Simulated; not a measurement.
# Pt2Si2, r2SCAN: a self-consistent calculation at fixed positions

Program: an electronic-structure code (development build), plane waves with its own PAW datasets. The cell is a known structure type with other elements put in, at an estimated volume. It was generated, and needn't be a real material.

## Input

Lengths are in Å, energies in eV and positions fractional. Keys for the starting density, mixing and convergence are left out.

```yaml
crystal:
  lattice:
    - [3.496025, 0.0, 0.0]
    - [0.0, 3.232362, 0.0]
    - [0.0, 0.0, 5.017103]
  atoms:
    - { symbol: Pt, position: [0.25, 0.25, 0.34422] }
    - { symbol: Pt, position: [0.75, 0.75, 0.65578] }
    - { symbol: Si, position: [0.25, 0.25, 0.8423] }
    - { symbol: Si, position: [0.75, 0.75, 0.1577] }
kpoints:
  mp_grid: { grid: [5, 6, 4], shift: [0.5, 0.5, 0.5] }
magnetization:
  spin_polarized: false
scf:
  occupations: { method: fermi_dirac }
  lower_state_search: "off"
hamiltonian:
  pseudopotentials: { kind: paw }
  xc: r2scan
basis:
  ecutwfc: 500
```

## Result

- Free energy: -26353.8424 eV per cell, -6588.4606 eV per atom (its zero depends on the PAW datasets)
- Energy extrapolated to zero smearing: -26353.8357 eV per cell
- Valence electrons: 44
- k-points at the start of the run: 18
- Spin: not polarised

Electrons near each atom are the smooth valence density's integral over a sphere (radii in Å: Pt 1.40, Si 1.40). The spheres may overlap, only waves up to 11 Å⁻¹ are summed, and the values aren't ionic charges.

| Atom | Electrons |
|---|---|
| Pt 1 | 17.33 |
| Pt 2 | 17.33 |
| Si 3 | 3.68 |
| Si 4 | 3.68 |

Long-wave Fourier components of the smooth valence density, as the integral over the cell of the density times exp(-iG·r), in electrons:

| h k l | d, Å | Re | Im |
|---|---|---|---|
| 0 0 1 | 5.017 | -13.8 | 0.00 |
| 1 0 1 | 2.868 | -15.8 | 0.00 |
| 1 0 -1 | 2.868 | 15.8 | 0.00 |
| 0 1 1 | 2.717 | -15.1 | 0.00 |
| 0 1 -1 | 2.717 | 15.1 | 0.00 |
| 0 0 2 | 2.509 | -7.40 | 0.00 |
| 1 1 0 | 2.373 | -17.4 | 0.00 |
| 1 -1 0 | 2.373 | 17.4 | 0.00 |
| 1 1 1 | 2.145 | 7.80 | 0.00 |
| 1 1 -1 | 2.145 | 7.80 | 0.00 |
| 1 -1 1 | 2.145 | -7.80 | 0.00 |
| 1 -1 -1 | 2.145 | -7.80 | 0.00 |
| 1 0 2 | 2.038 | 12.1 | 0.00 |
| 1 0 -2 | 2.038 | -12.1 | 0.00 |

This state isn't known to be the ground state.
